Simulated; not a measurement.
# N3Pb2S2C3, a composed functional: a self-consistent calculation at fixed positions

Program: an electronic-structure code (development build), plane waves with its own PAW datasets. The system is an isolated atom, molecule or cluster in a periodic box.

## Input

Lengths are in Å, energies in eV and positions fractional. Keys for the starting density, mixing and convergence are left out.

```yaml
crystal:
  lattice:
    - [15.956571, 0.0, 0.0]
    - [0.0, 14.997562, 0.0]
    - [0.0, 0.0, 15.688656]
  atoms:
    - { symbol: "N", position: [0.413933881, 0.570837938, 0.324184503] }
    - { symbol: Pb, position: [0.572433989, 0.536235426, 0.373026278] }
    - { symbol: Pb, position: [0.31874137, 0.578350763, 0.471224277] }
    - { symbol: S, position: [0.54119256, 0.495886541, 0.675815497] }
    - { symbol: C, position: [0.501062942, 0.523225676, 0.583575969] }
    - { symbol: C, position: [0.655754463, 0.66087693, 0.544141145] }
    - { symbol: "N", position: [0.474389587, 0.552619128, 0.519645283] }
    - { symbol: "N", position: [0.68125863, 0.602627642, 0.505162653] }
    - { symbol: S, position: [0.35623364, 0.374893105, 0.453103009] }
    - { symbol: C, position: [0.398596459, 0.33912307, 0.539625923] }
kpoints:
  mp_grid: { grid: [1, 1, 1], shift: [0.0, 0.0, 0.0] }
magnetization:
  spin_polarized: false
scf:
  occupations: { method: fermi_dirac, width: 0.0887 }
  lower_state_search: "off"
hamiltonian:
  pseudopotentials: { kind: paw }
  xc: { exchange: r2scan, correlation: pbe }
basis:
  ecutwfc: 500
```

## Result

- Free energy: -27544.6512 eV per cell, -2754.4651 eV per atom (its zero depends on the PAW datasets)
- Energy extrapolated to zero smearing: -27544.5525 eV per cell
- Valence electrons: 67
- k-points at the start of the run: 1
- Spin: not polarised

Electrons near each atom are the smooth valence density's integral over a sphere (radii in Å: N 1.02, Pb 1.40, S 1.32, C 1.06). The spheres may overlap, only waves up to 11 Å⁻¹ are summed, and the values aren't ionic charges.

| Atom | Electrons |
|---|---|
| N 1 | 4.27 |
| Pb 2 | 11.66 |
| Pb 3 | 11.71 |
| S 4 | 5.58 |
| C 5 | 4.81 |
| C 6 | 4.55 |
| N 7 | 5.35 |
| N 8 | 5.36 |
| S 9 | 5.60 |
| C 10 | 3.52 |

Long-wave Fourier components of the smooth valence density, as its integral over the cell times exp(-iG·r), in electrons:

| h k l | d, Å | Re | Im |
|---|---|---|---|
| 1 0 0 | 15.957 | -47.7 | -6.94 |
| 0 0 1 | 15.689 | -53.9 | -7.86 |
| 0 1 0 | 14.998 | -56.0 | 12.6 |
| 1 0 1 | 11.187 | 33.0 | 12.5 |
| 1 0 -1 | 11.187 | 40.1 | 2.18 |
| 1 1 0 | 10.928 | 35.8 | -1.78 |
| 1 -1 0 | 10.928 | 45.8 | 12.5 |
| 0 1 1 | 10.841 | 47.6 | -2.93 |
| 0 1 -1 | 10.841 | 40.7 | -17.8 |
| 1 1 1 | 8.967 | -26.2 | -7.06 |
| 1 1 -1 | 8.967 | -25.1 | 5.75 |
| 1 -1 1 | 8.967 | -30.0 | -14.5 |
| 1 -1 -1 | 8.967 | -41.1 | -7.93 |
| 2 0 0 | 7.978 | 10.1 | 4.50 |

This state isn't known to be the ground state.
